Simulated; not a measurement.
# SbS4Cu3, r2SCAN +U: a self-consistent calculation at fixed positions

Program: an electronic-structure code (development build), plane waves with its own PAW datasets. The cell is strained, with displaced atoms. It was generated, and needn't be a real material.

## Input

Lengths are in Å, energies in eV and positions fractional. Keys for the starting density, mixing and convergence are left out.

```yaml
crystal:
  lattice:
    - [-0.056085, 5.40886, 0.015099]
    - [5.36693, -0.056085, -0.029529]
    - [2.684952, 2.661289, -5.417391]
  atoms:
    - { symbol: Sb, position: [0.997269, 0.009088, 0.998729] }
    - { symbol: S, position: [0.37311, 0.369654, 0.749854] }
    - { symbol: S, position: [0.616221, 0.123001, 0.257951] }
    - { symbol: S, position: [0.876293, 0.875693, 0.741558] }
    - { symbol: S, position: [0.135738, 0.626324, 0.246231] }
    - { symbol: Cu, position: [0.758936, 0.245564, 0.497872] }
    - { symbol: Cu, position: [0.262193, 0.754395, 0.498542] }
    - { symbol: Cu, position: [0.517274, 0.502969, 0.994271] }
kpoints:
  mp_grid: { grid: [4, 4, 4], shift: [0.0, 0.0, 0.0] }
magnetization:
  spin_polarized: true
scf:
  occupations: { method: fermi_dirac }
hamiltonian:
  pseudopotentials: { kind: paw }
  xc: r2scan
  hubbard: { projectors: atomic, sites: [{ species: Cu, l: d, u_eff: 6.54 }] }
basis:
  ecutwfc: 500
```

## Result

- Free energy: -30017.1642 eV per cell, -3752.1455 eV per atom (its zero depends on the PAW datasets)
- Energy extrapolated to zero smearing: -30017.1629 eV per cell
- Valence electrons: 96
- k-points at the start of the run: 36
- Spin: collinear, with every site's spin moment under 0.01 μB

Electrons near each atom are the smooth valence density's integral over a sphere (radii in Å: Sb 1.40, S 1.32, Cu 1.40). The spheres may overlap, only waves up to 11 Å⁻¹ are summed, and the values aren't ionic charges.

| Atom | Electrons |
|---|---|
| Sb 1 | 13.29 |
| S 2 | 5.50 |
| S 3 | 5.49 |
| S 4 | 5.48 |
| S 5 | 5.42 |
| Cu 6 | 18.73 |
| Cu 7 | 18.77 |
| Cu 8 | 18.72 |

Long-wave Fourier components of the smooth valence density, as the integral over the cell of the density times exp(-iG·r), in electrons:

| h k l | d, Å | Re | Im |
|---|---|---|---|
| 0 0 1 | 5.410 | -5.50 | 0.33 |
| 1 0 0 | 4.848 | -5.88 | 1.60 |
| 0 1 1 | 4.828 | -6.55 | -0.74 |
| 1 0 1 | 4.827 | -5.12 | 1.53 |
| 0 1 0 | 4.787 | -4.23 | -0.38 |
| 1 -1 0 | 3.849 | -5.79 | 1.43 |
| 1 1 1 | 3.770 | -5.80 | -0.47 |
| 1 -1 -1 | 3.154 | 53.5 | -15.0 |
| 1 -1 1 | 3.119 | 53.6 | 9.45 |
| 1 1 2 | 3.099 | 53.6 | -13.3 |
| 1 1 0 | 3.087 | 53.1 | 6.74 |
| 0 1 2 | 3.009 | -4.69 | -1.01 |
| 1 0 -1 | 3.008 | -5.42 | 1.69 |
| 1 0 2 | 2.993 | -6.29 | 0.66 |

This state isn't known to be the ground state.
